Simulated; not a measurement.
# Li2Pt2Ga4, PBE: a self-consistent calculation at fixed positions

Program: an electronic-structure code (development build), plane waves with its own PAW datasets. The cell is strained, with displaced atoms. It was generated, and needn't be a real material.

## Input

Lengths are in Å, energies in eV and positions fractional. Keys for the starting density, mixing and convergence are left out.

```yaml
crystal:
  lattice:
    - [-2.960836, -0.092477, 2.924766]
    - [2.922254, 0.038512, 2.886184]
    - [0.130989, 5.910602, -0.053966]
  atoms:
    - { symbol: Li, position: [0.998449, 0.978688, 0.013922] }
    - { symbol: Li, position: [0.509139, 0.490247, 0.489366] }
    - { symbol: Pt, position: [0.003338, 0.022049, 0.517256] }
    - { symbol: Pt, position: [0.502542, 0.497867, 0.009617] }
    - { symbol: Ga, position: [0.985691, 0.496948, 0.245409] }
    - { symbol: Ga, position: [0.526664, 0.978923, 0.758542] }
    - { symbol: Ga, position: [0.975394, 0.494276, 0.739064] }
    - { symbol: Ga, position: [0.470359, 0.992265, 0.248452] }
kpoints:
  mp_grid: { grid: [4, 5, 3], shift: [0.5, 0.0, 0.5] }
magnetization:
  spin_polarized: false
scf:
  occupations: { method: fermi_dirac }
  lower_state_search: "off"
hamiltonian:
  pseudopotentials: { kind: paw }
  xc: pbe
basis:
  ecutwfc: 420
```

## Result

- Free energy: -40590.7777 eV per cell, -5073.8472 eV per atom (its zero depends on the PAW datasets)
- Energy extrapolated to zero smearing: -40590.7454 eV per cell
- Valence electrons: 94
- k-points at the start of the run: 30
- Spin: not polarised

Electrons near each atom are the smooth valence density's integral over a sphere (radii in Å: Li 1.40, Pt 1.40, Ga 1.40). The spheres may overlap, only waves up to 11 Å⁻¹ are summed, and the values aren't ionic charges.

| Atom | Electrons |
|---|---|
| Li 1 | 3.42 |
| Li 2 | 3.42 |
| Pt 3 | 17.46 |
| Pt 4 | 17.47 |
| Ga 5 | 12.51 |
| Ga 6 | 12.50 |
| Ga 7 | 12.53 |
| Ga 8 | 12.46 |

Long-wave Fourier components of the smooth valence density, as its integral over the cell times exp(-iG·r), in electrons:

| h k l | d, Å | Re | Im |
|---|---|---|---|
| 0 0 1 | 5.905 | 0.33 | 0.32 |
| 1 0 0 | 4.159 | 0.17 | 2.46 |
| 0 1 0 | 4.106 | -0.24 | -0.60 |
| 1 0 -1 | 3.473 | -17.4 | -1.58 |
| 0 1 1 | 3.401 | -19.4 | 3.96 |
| 0 1 -1 | 3.343 | -18.2 | 0.08 |
| 1 0 1 | 3.332 | -24.7 | 2.21 |
| 0 0 2 | 2.953 | -11.1 | -4.66 |
| 1 -1 0 | 2.939 | -10.4 | 0.19 |
| 1 1 0 | 2.905 | -10.6 | -5.88 |
| 1 -1 -1 | 2.679 | 3.38 | -1.82 |
| 1 1 -1 | 2.625 | 1.33 | 1.71 |
| 1 1 1 | 2.588 | -1.45 | 1.82 |
| 1 -1 1 | 2.586 | -3.47 | -0.68 |

This state isn't known to be the ground state.
